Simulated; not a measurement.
# O4Cs4Cu4, PBE +U: a self-consistent calculation at fixed positions

Program: an electronic-structure code (development build), plane waves with its own PAW datasets. The cell matches entry 1536681 of the Crystallography Open Database, at 1.011 times its volume per atom.

## Input

Lengths are in Å, energies in eV and positions fractional. Keys for the starting density, mixing and convergence are left out.

```yaml
crystal:
  lattice:
    - [-5.10437288, 0.0, 0.0]
    - [0.0, -5.1374921, 2.9601549]
    - [0.0, 10.27498419, 5.9203098]
  atoms:
    - { symbol: O, position: [0.75, 0.1337, 0.43395] }
    - { symbol: O, position: [0.75, 0.1337, 0.93395] }
    - { symbol: O, position: [0.25, 0.8679, 0.06685] }
    - { symbol: O, position: [0.25, 0.8679, 0.56685] }
    - { symbol: Cs, position: [0.75, 0.6725, 0.16375] }
    - { symbol: Cs, position: [0.75, 0.6725, 0.66375] }
    - { symbol: Cs, position: [0.25, 0.3275, 0.33625] }
    - { symbol: Cs, position: [0.25, 0.3275, 0.83625] }
    - { symbol: Cu, position: [0.0, 0.0062, 0.0031] }
    - { symbol: Cu, position: [0.0, 0.0062, 0.5031] }
    - { symbol: Cu, position: [0.5, 0.0062, 0.0031] }
    - { symbol: Cu, position: [0.5, 0.0062, 0.5031] }
kpoints:
  mp_grid: { grid: [4, 4, 2], shift: [0.5, 0.5, 0.5] }
magnetization:
  spin_polarized: true
scf:
  occupations: { method: gaussian, width: 0.0179 }
hamiltonian:
  pseudopotentials: { kind: paw }
  xc: pbe
  hubbard:
    projectors: all-electron-ortho-atomic
    sites: [{ species: Cu, l: d, u_eff: 5.36 }]
basis:
  ecutwfc: 420
```

## Result

- Free energy: -51452.1408 eV per cell, -4287.6784 eV per atom (its zero depends on the PAW datasets)
- Energy extrapolated to zero smearing: -51452.1408 eV per cell
- Valence electrons: 136
- k-points at the start of the run: 8
- Spin: collinear, with every site's spin moment under 0.01 μB

Electrons near each atom are the smooth valence density's integral over a sphere (radii in Å: O 0.95, Cs 1.40, Cu 1.40). The spheres may overlap, only waves up to 11 Å⁻¹ are summed, and the values aren't ionic charges.

| Atom | Electrons |
|---|---|
| O 1 | 5.60 |
| O 2 | 5.60 |
| O 3 | 5.60 |
| O 4 | 5.60 |
| Cs 5 | 6.71 |
| Cs 6 | 6.71 |
| Cs 7 | 6.71 |
| Cs 8 | 6.71 |
| Cu 9 | 19.08 |
| Cu 10 | 19.08 |
| Cu 11 | 19.08 |
| Cu 12 | 19.08 |

Long-wave Fourier components of the smooth valence density, as the integral over the cell of the density times exp(-iG·r), in electrons:

| h k l | d, Å | Re | Im |
|---|---|---|---|
| 0 1 -2 | 5.138 | 52.9 | 0.00 |
| 0 1 0 | 5.130 | 72.7 | -2.76 |
| 0 0 2 | 5.130 | 72.7 | -2.76 |
| 1 1 -2 | 3.621 | 33.9 | 0.00 |
| 1 -1 2 | 3.621 | -33.9 | 0.00 |
| 1 1 0 | 3.618 | 0.29 | -0.07 |
| 1 -1 0 | 3.618 | -0.29 | -0.07 |
| 1 0 2 | 3.618 | -0.29 | 0.07 |
| 1 0 -2 | 3.618 | 0.29 | 0.07 |
| 0 2 -2 | 2.965 | 55.0 | -2.19 |
| 0 1 -4 | 2.965 | 55.0 | 2.19 |
| 0 1 2 | 2.960 | 86.9 | -4.69 |
| 0 2 -4 | 2.569 | 35.3 | 0.00 |
| 0 2 0 | 2.565 | 47.4 | -4.17 |

This state isn't known to be the ground state.
